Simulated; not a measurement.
# S4CdAl2, PBE with spin-orbit coupling: a self-consistent calculation at fixed positions

Program: an electronic-structure code (development build), plane waves with its own PAW datasets. The cell is strained, with displaced atoms. It was generated, and needn't be a real material.

## Input

Lengths are in Å, energies in eV and positions fractional. Keys for the starting density, mixing and convergence are left out.

```yaml
crystal:
  lattice:
    - [0.118472, 5.585684, -0.081331]
    - [5.695292, 0.118472, 0.002573]
    - [2.904495, 2.927503, -5.175596]
  atoms:
    - { symbol: S, position: [0.365505, 0.36641, 0.740407] }
    - { symbol: S, position: [0.591302, 0.105407, 0.28802] }
    - { symbol: S, position: [0.874045, 0.891203, 0.727249] }
    - { symbol: S, position: [0.107592, 0.619813, 0.289942] }
    - { symbol: Cd, position: [0.525051, 0.480772, 0.964466] }
    - { symbol: Al, position: [0.749303, 0.224654, 0.524206] }
    - { symbol: Al, position: [0.993141, 0.975575, 0.018793] }
kpoints:
  mp_grid: { grid: [4, 4, 4], shift: [0.0, 0.0, 0.5] }
magnetization:
  noncollinear: true
  spin_orbit: true
scf:
  occupations: { method: fermi_dirac }
hamiltonian:
  pseudopotentials: { kind: paw_fr }
  xc: pbe
basis:
  ecutwfc: 420
```

## Result

- Free energy: -12946.1464 eV per cell, -1849.4495 eV per atom (its zero depends on the PAW datasets)
- Energy extrapolated to zero smearing: -12946.1464 eV per cell
- Valence electrons: 50
- k-points at the start of the run: 32
- Spin: spinor wavefunctions, with every site's spin moment under 0.01 μB

Electrons near each atom are the smooth valence density's integral over a sphere (radii in Å: S 1.32, Cd 1.40, Al 1.40). The spheres may overlap, only waves up to 11 Å⁻¹ are summed, and the values aren't ionic charges.

| Atom | Electrons |
|---|---|
| S 1 | 5.43 |
| S 2 | 5.34 |
| S 3 | 5.48 |
| S 4 | 5.32 |
| Cd 5 | 18.89 |
| Al 6 | 2.41 |
| Al 7 | 1.97 |

Long-wave Fourier components of the smooth valence density, as its integral over the cell times exp(-iG·r), in electrons:

| h k l | d, Å | Re | Im |
|---|---|---|---|
| 0 0 1 | 5.135 | 13.4 | 4.00 |
| 0 1 0 | 4.982 | -14.3 | -3.47 |
| 0 1 1 | 4.974 | -14.0 | -4.30 |
| 1 0 1 | 4.964 | -16.0 | -2.43 |
| 1 0 0 | 4.844 | -15.3 | 3.60 |
| 1 1 1 | 4.071 | 15.4 | 2.07 |
| 1 -1 0 | 3.903 | 14.8 | -4.39 |
| 1 1 2 | 3.222 | 13.9 | -6.22 |
| 1 1 0 | 3.159 | 13.6 | 11.1 |
| 1 -1 1 | 3.140 | 14.8 | 10.3 |
| 1 -1 -1 | 3.075 | 14.5 | -17.3 |
| 1 0 2 | 2.957 | -11.7 | -3.67 |
| 0 1 -1 | 2.936 | -13.7 | 1.38 |
| 0 1 2 | 2.931 | -11.1 | -7.60 |

This state isn't known to be the ground state.
